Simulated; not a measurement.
# O4Ba2Sn, PBE: a self-consistent calculation at fixed positions

Program: an electronic-structure code (development build), plane waves with its own PAW datasets. The cell is a known structure type with other elements put in, at an estimated volume. It was generated, and needn't be a real material.

## Input

Lengths are in Å, energies in eV and positions fractional. Keys for the starting density, mixing and convergence are left out.

```yaml
crystal:
  lattice:
    - [0.0, 4.181328, 0.0]
    - [4.181328, 0.0, 0.0]
    - [2.090664, 2.090664, -6.488982]
  atoms:
    - { symbol: O, position: [0.153, 0.153, 0.694] }
    - { symbol: O, position: [0.847, 0.847, 0.306] }
    - { symbol: Ba, position: [0.353, 0.353, 0.294] }
    - { symbol: Ba, position: [0.647, 0.647, 0.706] }
    - { symbol: O, position: [0.0, 0.5, 0.0] }
    - { symbol: O, position: [0.5, 0.0, 0.0] }
    - { symbol: Sn, position: [0.0, 0.0, 0.0] }
kpoints:
  mp_grid: { grid: [5, 5, 3], shift: [0.0, 0.0, 0.5] }
magnetization:
  spin_polarized: false
scf:
  occupations: { method: fermi_dirac }
  lower_state_search: "off"
hamiltonian:
  pseudopotentials: { kind: paw }
  xc: pbe
basis:
  ecutwfc: 420
```

## Result

- Free energy: -20199.3337 eV per cell, -2885.6191 eV per atom (its zero depends on the PAW datasets)
- Energy extrapolated to zero smearing: -20199.3337 eV per cell
- Valence electrons: 58
- k-points at the start of the run: 24
- Spin: not polarised

Electrons near each atom are the smooth valence density's integral over a sphere (radii in Å: O 0.95, Ba 1.40, Sn 1.40). The spheres may overlap, only waves up to 11 Å⁻¹ are summed, and the values aren't ionic charges.

| Atom | Electrons |
|---|---|
| O 1 | 5.67 |
| O 2 | 5.67 |
| Ba 3 | 7.41 |
| Ba 4 | 7.41 |
| O 5 | 5.73 |
| O 6 | 5.73 |
| Sn 7 | 12.88 |

Long-wave Fourier components of the smooth valence density, as its integral over the cell times exp(-iG·r), in electrons:

| h k l | d, Å | Re | Im |
|---|---|---|---|
| 0 0 1 | 6.489 | 15.4 | 0.00 |
| 0 1 0 | 3.980 | 9.49 | 0.00 |
| 0 1 1 | 3.980 | 9.49 | 0.00 |
| 1 0 0 | 3.980 | 9.49 | 0.00 |
| 1 0 1 | 3.980 | 9.49 | 0.00 |
| 0 0 2 | 3.244 | 3.94 | 0.00 |
| 0 1 2 | 3.006 | 5.63 | 0.00 |
| 0 1 -1 | 3.006 | 5.63 | 0.00 |
| 1 0 2 | 3.006 | 5.63 | 0.00 |
| 1 0 -1 | 3.006 | 5.63 | 0.00 |
| 1 1 1 | 2.957 | 14.8 | 0.00 |
| 1 -1 0 | 2.957 | 14.8 | 0.00 |
| 1 1 0 | 2.691 | -5.59 | 0.00 |
| 1 1 2 | 2.691 | -5.59 | 0.00 |

This state isn't known to be the ground state.
